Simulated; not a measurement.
# Ru3Yb3Ga3, PBE +U: a self-consistent calculation at fixed positions

Program: an electronic-structure code (development build), plane waves with its own PAW datasets. The cell is a known structure type with other elements put in, then strained and with its atoms displaced. It was generated, and needn't be a real material.

## Input

Lengths are in Å, energies in eV and positions fractional. Keys for the starting density, mixing and convergence are left out.

```yaml
crystal:
  lattice:
    - [3.284894, 6.181997, 0.030627]
    - [-3.562227, 6.342115, 0.035894]
    - [-0.00321, 0.023407, 4.319629]
  atoms:
    - { symbol: Ru, position: [0.273318, 0.74805, 0.535] }
    - { symbol: Ru, position: [0.76569, 0.017915, 0.495574] }
    - { symbol: Ru, position: [0.007386, 0.208589, 0.507686] }
    - { symbol: Yb, position: [0.577013, 0.437053, 0.941481] }
    - { symbol: Yb, position: [0.450383, 0.001644, 0.911864] }
    - { symbol: Yb, position: [0.996248, 0.604673, 0.031487] }
    - { symbol: Ga, position: [0.611453, 0.727749, 0.432405] }
    - { symbol: Ga, position: [0.302068, 0.349588, 0.504828] }
    - { symbol: Ga, position: [0.994089, 0.025624, 0.019235] }
kpoints:
  mp_grid: { grid: [3, 3, 4], shift: [0.0, 0.5, 0.5] }
magnetization:
  spin_polarized: true
scf:
  occupations: { method: fermi_dirac }
hamiltonian:
  pseudopotentials: { kind: paw }
  xc: pbe
  hubbard:
    projectors: all-electron-ortho-atomic
    sites: [{ species: Yb, l: f, u_eff: 7.29 }]
basis:
  ecutwfc: 420
```

## Result

- Free energy: -70368.8331 eV per cell, -7818.7592 eV per atom (its zero depends on the PAW datasets)
- Energy extrapolated to zero smearing: -70368.7230 eV per cell
- Valence electrons: 159
- k-points at the start of the run: 18
- Spin: collinear, with every site's spin moment under 0.01 μB

Electrons near each atom are the smooth valence density's integral over a sphere (radii in Å: Ru 1.40, Yb 1.40, Ga 1.40). The spheres may overlap, only waves up to 11 Å⁻¹ are summed, and the values aren't ionic charges.

| Atom | Electrons |
|---|---|
| Ru 1 | 15.05 |
| Ru 2 | 14.97 |
| Ru 3 | 14.99 |
| Yb 4 | 22.21 |
| Yb 5 | 22.28 |
| Yb 6 | 22.16 |
| Ga 7 | 12.29 |
| Ga 8 | 12.09 |
| Ga 9 | 12.17 |

Long-wave Fourier components of the smooth valence density, as its integral over the cell times exp(-iG·r), in electrons:

| h k l | d, Å | Re | Im |
|---|---|---|---|
| 1 1 0 | 6.257 | 2.08 | 0.76 |
| 0 1 0 | 6.122 | 5.17 | 3.76 |
| 1 0 0 | 5.891 | -5.68 | 0.22 |
| 0 0 1 | 4.319 | 7.19 | 11.1 |
| 1 2 0 | 3.636 | -6.40 | -18.6 |
| 1 1 1 | 3.572 | -4.42 | 7.79 |
| 0 1 1 | 3.540 | -4.19 | 8.12 |
| 1 1 -1 | 3.537 | -9.97 | 0.69 |
| 0 1 -1 | 3.519 | -18.0 | -2.53 |
| 2 1 0 | 3.492 | 1.55 | 17.3 |
| 1 0 1 | 3.490 | 3.26 | -8.66 |
| 1 0 -1 | 3.477 | -8.01 | 23.8 |
| 1 -1 0 | 3.421 | -0.89 | 3.68 |
| 2 2 0 | 3.128 | 29.0 | -15.0 |

This state isn't known to be the ground state.
